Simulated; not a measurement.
# S4ZnIn2, PBE with spin-orbit coupling: a self-consistent calculation at fixed positions

Program: an electronic-structure code (development build), plane waves with its own PAW datasets. The cell is strained, with displaced atoms. It was generated, and needn't be a real material.

## Input

Lengths are in Å, energies in eV and positions fractional. Keys for the starting density, mixing and convergence are left out.

```yaml
crystal:
  lattice:
    - [3.694536, -0.031268, -0.030731]
    - [-1.874347, 3.28377, 0.031844]
    - [-1.954899, 1.166065, 12.091992]
  atoms:
    - { symbol: S, position: [0.520505, 0.543112, 0.39175] }
    - { symbol: S, position: [0.324235, 0.710853, 0.876961] }
    - { symbol: S, position: [0.864162, 0.158942, 0.616917] }
    - { symbol: S, position: [0.069848, 0.974691, 0.127703] }
    - { symbol: Zn, position: [0.428703, 0.627288, 0.186812] }
    - { symbol: In, position: [0.161272, 0.853227, 0.505308] }
    - { symbol: In, position: [0.886081, 0.006749, 0.803546] }
kpoints:
  mp_grid: { grid: [6, 6, 2], shift: [0.0, 0.5, 0.5] }
magnetization:
  noncollinear: true
  spin_orbit: true
scf:
  occupations: { method: cold, width: 0.1466 }
hamiltonian:
  pseudopotentials: { kind: paw_fr }
  xc: pbe
basis:
  ecutwfc: 420
```

## Result

- Free energy: -18128.7370 eV per cell, -2589.8196 eV per atom (its zero depends on the PAW datasets)
- Energy extrapolated to zero smearing: -18128.7375 eV per cell
- Valence electrons: 62
- k-points at the start of the run: 36
- Spin: spinor wavefunctions, with every site's spin moment under 0.01 μB

Electrons near each atom are the smooth valence density's integral over a sphere (radii in Å: S 1.32, Zn 1.40, In 1.40). The spheres may overlap, only waves up to 11 Å⁻¹ are summed, and the values aren't ionic charges.

| Atom | Electrons |
|---|---|
| S 1 | 5.43 |
| S 2 | 5.68 |
| S 3 | 5.60 |
| S 4 | 5.44 |
| Zn 5 | 11.56 |
| In 6 | 11.62 |
| In 7 | 12.04 |

Long-wave Fourier components of the smooth valence density, as its integral over the cell times exp(-iG·r), in electrons:

| h k l | d, Å | Re | Im |
|---|---|---|---|
| 0 0 1 | 12.069 | -4.39 | 1.38 |
| 0 0 2 | 6.035 | -3.63 | -1.80 |
| 0 0 3 | 4.023 | -27.4 | -0.69 |
| 0 1 0 | 3.252 | 7.83 | 14.0 |
| 1 -1 -1 | 3.232 | 5.89 | 13.2 |
| 0 1 1 | 3.221 | 4.42 | 13.1 |
| 1 0 0 | 3.178 | 2.69 | -6.59 |
| 1 -1 0 | 3.178 | 7.90 | 9.72 |
| 1 0 -1 | 3.150 | 4.86 | -10.9 |
| 1 -1 -2 | 3.068 | -9.39 | -17.2 |
| 0 1 -1 | 3.064 | -8.12 | -13.6 |
| 0 0 4 | 3.017 | -1.27 | 0.92 |
| 1 0 1 | 3.002 | -11.5 | 15.1 |
| 0 1 2 | 2.990 | 1.99 | 3.29 |

This state isn't known to be the ground state.
